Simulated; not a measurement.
# V4Mg4O12, PBE +U: a self-consistent calculation at fixed positions

Program: an electronic-structure code (development build), plane waves with its own PAW datasets. The cell matches entry 1527260 of the Crystallography Open Database, at 1.003 times its volume per atom.

## Input

Lengths are in Å, energies in eV and positions fractional. Keys for the starting density, mixing and convergence are left out.

```yaml
crystal:
  lattice:
    - [5.29563713, 0.0, 0.0]
    - [2.64781856, -5.01338998, -5.24359155]
    - [2.64781856, 5.01338998, -5.24359155]
  atoms:
    - { symbol: V, position: [0.0, 0.6737, 0.3263], spin: 2.0 }
    - { symbol: V, position: [0.5, 0.1737, 0.8263], spin: 2.0 }
    - { symbol: V, position: [0.0, 0.3263, 0.6737], spin: 2.0 }
    - { symbol: V, position: [0.5, 0.8263, 0.1737], spin: 2.0 }
    - { symbol: Mg, position: [0.25, 0.5613, 0.9387] }
    - { symbol: Mg, position: [0.75, 0.0613, 0.4387] }
    - { symbol: Mg, position: [0.25, 0.9387, 0.5613] }
    - { symbol: Mg, position: [0.75, 0.4387, 0.0613] }
    - { symbol: O, position: [0.374, 0.626, 0.126] }
    - { symbol: O, position: [0.874, 0.126, 0.626] }
    - { symbol: O, position: [0.126, 0.374, 0.874] }
    - { symbol: O, position: [0.626, 0.874, 0.374] }
    - { symbol: O, position: [0.126, 0.874, 0.374] }
    - { symbol: O, position: [0.626, 0.374, 0.874] }
    - { symbol: O, position: [0.374, 0.126, 0.626] }
    - { symbol: O, position: [0.874, 0.626, 0.126] }
    - { symbol: O, position: [0.25, 0.75, 0.75] }
    - { symbol: O, position: [0.75, 0.25, 0.25] }
    - { symbol: O, position: [0.0, 0.5, 0.5] }
    - { symbol: O, position: [0.5, 0.0, 0.0] }
kpoints:
  mp_grid: { grid: [4, 3, 3], shift: [0.0, 0.0, 0.0] }
magnetization:
  spin_polarized: true
scf:
  occupations: { method: fermi_dirac }
hamiltonian:
  pseudopotentials: { kind: paw }
  xc: pbe
  hubbard:
    projectors: all-electron-ortho-atomic
    sites: [{ species: V, l: d, u_eff: 5.97 }]
basis:
  ecutwfc: 420
```

## Result

- Free energy: -26149.5952 eV per cell, -1307.4798 eV per atom (its zero depends on the PAW datasets)
- Energy extrapolated to zero smearing: -26149.4593 eV per cell
- Valence electrons: 164
- k-points at the start of the run: 19 (the crystal's symmetry wasn't imposed)
- Spin: collinear
- Total spin moment of the cell: about 4.0 μB

Electrons near each atom are the smooth valence density's integral over a sphere (radii in Å: V 1.40, Mg 1.40, O 0.95). The spheres may overlap, only waves up to 11 Å⁻¹ are summed, and the values aren't ionic charges. The spin moments are the program's own, from other spheres that don't overlap.

| Atom | Electrons | Spin moment, μB |
|---|---|---|
| V 1 | 12.99 | 1.14 |
| V 2 | 12.99 | 1.14 |
| V 3 | 12.99 | 1.14 |
| V 4 | 12.99 | 1.14 |
| Mg 5 | 10.28 | 0.00 |
| Mg 6 | 10.28 | 0.00 |
| Mg 7 | 10.28 | 0.00 |
| Mg 8 | 10.28 | 0.00 |
| O 9 | 5.79 | -0.08 |
| O 10 | 5.79 | -0.08 |
| O 11 | 5.79 | -0.08 |
| O 12 | 5.79 | -0.08 |
| O 13 | 5.79 | -0.08 |
| O 14 | 5.79 | -0.08 |
| O 15 | 5.79 | -0.08 |
| O 16 | 5.79 | -0.08 |
| O 17 | 5.54 | -0.55 |
| O 18 | 5.54 | -0.55 |
| O 19 | 5.82 | -0.21 |
| O 20 | 5.82 | -0.21 |

Long-wave Fourier components of the smooth valence density, as the integral over the cell of the density times exp(-iG·r), in electrons:

| h k l | d, Å | Re | Im |
|---|---|---|---|
| 0 1 1 | 5.244 | 8.77 | 0.00 |
| 0 1 -1 | 5.013 | -70.7 | 0.00 |
| 1 0 1 | 4.683 | -6.22 | 0.00 |
| 1 1 0 | 4.683 | -6.22 | 0.00 |
| 0 0 2 | 3.624 | 0.28 | 0.00 |
| 0 2 0 | 3.624 | 0.28 | 0.00 |
| 1 0 -1 | 3.493 | -47.6 | 0.00 |
| 1 -1 0 | 3.493 | -47.6 | 0.00 |
| 1 1 2 | 3.493 | -47.6 | 0.00 |
| 1 2 1 | 3.493 | -47.6 | 0.00 |
| 1 2 -1 | 2.826 | 5.51 | 0.00 |
| 1 -1 2 | 2.826 | 5.51 | 0.00 |
| 2 1 1 | 2.648 | 39.1 | 0.00 |
| 0 2 2 | 2.622 | 39.6 | 0.00 |

This state isn't known to be the ground state.
